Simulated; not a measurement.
# SnTe4Re2Zn, r2SCAN: a self-consistent calculation at fixed positions

Program: an electronic-structure code (development build), plane waves with its own PAW datasets. The cell is a known structure type with other elements put in, then strained and with its atoms displaced. It was generated, and needn't be a real material.

## Input

Lengths are in Å, energies in eV and positions fractional. Keys for the starting density, mixing and convergence are left out.

```yaml
crystal:
  lattice:
    - [0.020868, 6.205284, 0.033546]
    - [6.23705, 0.020868, 0.05336]
    - [3.075779, 3.079644, -6.12743]
  atoms:
    - { symbol: Sn, position: [0.499031, 0.513623, 0.000462] }
    - { symbol: Te, position: [0.632757, 0.62546, 0.26991] }
    - { symbol: Te, position: [0.37274, 0.880347, 0.74328] }
    - { symbol: Te, position: [0.112155, 0.113466, 0.262382] }
    - { symbol: Te, position: [0.888531, 0.36591, 0.73735] }
    - { symbol: Re, position: [0.73143, 0.238547, 0.510003] }
    - { symbol: Re, position: [0.256592, 0.748367, 0.504854] }
    - { symbol: Zn, position: [0.986595, 0.998645, 0.004104] }
kpoints:
  mp_grid: { grid: [3, 3, 3], shift: [0.5, 0.5, 0.0] }
magnetization:
  spin_polarized: false
scf:
  occupations: { method: fermi_dirac }
  lower_state_search: "off"
hamiltonian:
  pseudopotentials: { kind: paw }
  xc: r2scan
basis:
  ecutwfc: 500
```

## Result

- Free energy: -59100.2551 eV per cell, -7387.5319 eV per atom (its zero depends on the PAW datasets)
- Energy extrapolated to zero smearing: -59100.1473 eV per cell
- Valence electrons: 120
- k-points at the start of the run: 14
- Spin: not polarised

Electrons near each atom are the smooth valence density's integral over a sphere (radii in Å: Sn 1.40, Te 1.40, Re 1.40, Zn 1.40). The spheres may overlap, only waves up to 11 Å⁻¹ are summed, and the values aren't ionic charges.

| Atom | Electrons |
|---|---|
| Sn 1 | 12.30 |
| Te 2 | 14.27 |
| Te 3 | 14.30 |
| Te 4 | 14.18 |
| Te 5 | 14.20 |
| Re 6 | 13.60 |
| Re 7 | 13.57 |
| Zn 8 | 11.24 |

Long-wave Fourier components of the smooth valence density, as its integral over the cell times exp(-iG·r), in electrons:

| h k l | d, Å | Re | Im |
|---|---|---|---|
| 0 0 1 | 6.170 | -7.50 | 0.97 |
| 0 1 0 | 5.605 | 1.40 | 0.97 |
| 1 0 0 | 5.568 | -0.86 | 1.02 |
| 0 1 1 | 5.528 | 0.92 | 0.88 |
| 1 0 1 | 5.520 | 2.68 | -0.64 |
| 1 1 1 | 4.413 | -1.75 | 1.24 |
| 1 -1 0 | 4.384 | -1.90 | 2.46 |
| 1 1 0 | 3.623 | 38.5 | -41.5 |
| 1 -1 1 | 3.581 | 35.5 | -42.4 |
| 1 -1 -1 | 3.566 | 38.2 | 45.1 |
| 1 1 2 | 3.556 | 38.7 | 41.4 |
| 0 1 -1 | 3.461 | -1.53 | 0.79 |
| 1 0 -1 | 3.446 | -0.04 | 0.68 |
| 1 0 2 | 3.412 | -2.97 | -0.79 |

This state isn't known to be the ground state.
